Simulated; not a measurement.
# Zn2CaSb2, a composed functional: a self-consistent calculation at fixed positions

Program: an electronic-structure code (development build), plane waves with its own PAW datasets. The cell is a slab in vacuum. It was generated, and needn't be a real material.

## Input

Lengths are in Å, energies in eV and positions fractional. Keys for the starting density, mixing and convergence are left out.

```yaml
crystal:
  lattice:
    - [8.698516, 0.0, 0.0]
    - [-1.135786, 4.305882, 0.0]
    - [0.0, 0.0, 13.411699]
  atoms:
    - { symbol: Zn, position: [0.446473, 0.471077, 0.115538] }
    - { symbol: Zn, position: [0.752539, 0.11452, 0.146512] }
    - { symbol: Ca, position: [0.108077, 0.805452, 0.135186] }
    - { symbol: Sb, position: [0.761701, 0.657033, 0.02933] }
    - { symbol: Sb, position: [0.447305, 0.964527, 0.229755] }
kpoints:
  mp_grid: { grid: [2, 4, 1], shift: [0.5, 0.0, 0.0] }
magnetization:
  spin_polarized: false
scf:
  occupations: { method: fermi_dirac, width: 0.1171 }
  lower_state_search: "off"
hamiltonian:
  pseudopotentials: { kind: paw }
  xc:
    exchange: { pbe: { weight: 1.0, kappa: 1.16, mu: 0.1432 } }
    correlation: pbesol
basis:
  ecutwfc: 420
```

## Result

- Free energy: -21240.0244 eV per cell, -4248.0049 eV per atom (its zero depends on the PAW datasets)
- Energy extrapolated to zero smearing: -21239.9377 eV per cell
- Valence electrons: 64
- k-points at the start of the run: 4
- Spin: not polarised

Electrons near each atom are the smooth valence density's integral over a sphere (radii in Å: Zn 1.40, Ca 1.40, Sb 1.40). The spheres may overlap, only waves up to 11 Å⁻¹ are summed, and the values aren't ionic charges.

| Atom | Electrons |
|---|---|
| Zn 1 | 11.05 |
| Zn 2 | 11.06 |
| Ca 3 | 8.31 |
| Sb 4 | 13.06 |
| Sb 5 | 13.09 |

Long-wave Fourier components of the smooth valence density, as its integral over the cell times exp(-iG·r), in electrons:

| h k l | d, Å | Re | Im |
|---|---|---|---|
| 0 0 1 | 13.412 | 38.3 | -41.3 |
| 1 0 0 | 8.411 | -15.8 | 11.4 |
| 1 0 1 | 7.126 | -3.51 | 27.6 |
| 1 0 -1 | 7.126 | -4.36 | -1.19 |
| 0 0 2 | 6.706 | -3.17 | -38.0 |
| 1 0 2 | 5.243 | 15.6 | 19.2 |
| 1 0 -2 | 5.243 | 4.99 | 6.61 |
| 0 0 3 | 4.471 | -15.6 | -11.4 |
| 0 1 0 | 4.306 | 4.96 | 10.4 |
| 1 -1 0 | 4.304 | -1.24 | -5.84 |
| 2 0 0 | 4.205 | -2.99 | 8.43 |
| 0 1 1 | 4.100 | -2.98 | -2.32 |
| 0 1 -1 | 4.100 | -8.51 | 19.3 |
| 1 -1 1 | 4.098 | 8.58 | 4.07 |

This state isn't known to be the ground state.
